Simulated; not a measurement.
# O4Pt3, r2SCAN: a self-consistent calculation at fixed positions

Program: an electronic-structure code (development build), plane waves with its own PAW datasets. The cell matches entry 1538030 of the Crystallography Open Database, at 1.014 times its volume per atom.

## Input

Lengths are in Å, energies in eV and positions fractional. Keys for the starting density, mixing and convergence are left out.

```yaml
crystal:
  lattice:
    - [-3.133087, 3.133087, 3.133087]
    - [3.133087, -3.133087, 3.133087]
    - [3.133087, 3.133087, -3.133087]
  atoms:
    - { symbol: O, position: [0.5, 0.5, 0.5] }
    - { symbol: O, position: [0.0, 0.0, 0.5] }
    - { symbol: O, position: [0.5, 0.0, 0.0] }
    - { symbol: O, position: [0.0, 0.5, 0.0] }
    - { symbol: Pt, position: [0.0, 0.5, 0.5] }
    - { symbol: Pt, position: [0.5, 0.0, 0.5] }
    - { symbol: Pt, position: [0.5, 0.5, 0.0] }
kpoints:
  mp_grid: { grid: [4, 4, 4], shift: [0.5, 0.5, 0.5] }
magnetization:
  spin_polarized: false
scf:
  occupations: { method: fermi_dirac }
  lower_state_search: "off"
hamiltonian:
  pseudopotentials: { kind: paw }
  xc: r2scan
basis:
  ecutwfc: 500
```

## Result

- Free energy: -39862.7820 eV per cell, -5694.6831 eV per atom (its zero depends on the PAW datasets)
- Energy extrapolated to zero smearing: -39862.6212 eV per cell
- Valence electrons: 78
- k-points at the start of the run: 6
- Spin: not polarised

Electrons near each atom are the smooth valence density's integral over a sphere (radii in Å: O 0.95, Pt 1.40). The spheres may overlap, only waves up to 11 Å⁻¹ are summed, and the values aren't ionic charges.

| Atom | Electrons |
|---|---|
| O 1 | 5.24 |
| O 2 | 5.24 |
| O 3 | 5.24 |
| O 4 | 5.24 |
| Pt 5 | 16.24 |
| Pt 6 | 16.24 |
| Pt 7 | 16.24 |

Long-wave Fourier components of the smooth valence density, as its integral over the cell times exp(-iG·r), in electrons:

| h k l | d, Å | Re | Im |
|---|---|---|---|
| 0 0 1 | 4.431 | -13.8 | 0.00 |
| 0 1 0 | 4.431 | -13.8 | 0.00 |
| 0 1 -1 | 4.431 | -13.8 | 0.00 |
| 1 0 0 | 4.431 | -13.8 | 0.00 |
| 1 0 -1 | 4.431 | -13.8 | 0.00 |
| 1 -1 0 | 4.431 | -13.8 | 0.00 |
| 1 1 -1 | 3.133 | 15.6 | 0.00 |
| 1 -1 1 | 3.133 | 15.6 | 0.00 |
| 1 -1 -1 | 3.133 | 15.6 | 0.00 |
| 0 1 1 | 2.558 | -9.13 | 0.00 |
| 0 1 -2 | 2.558 | -9.13 | 0.00 |
| 0 2 -1 | 2.558 | -9.13 | 0.00 |
| 1 0 1 | 2.558 | -9.13 | 0.00 |
| 1 0 -2 | 2.558 | -9.13 | 0.00 |

This state isn't known to be the ground state.
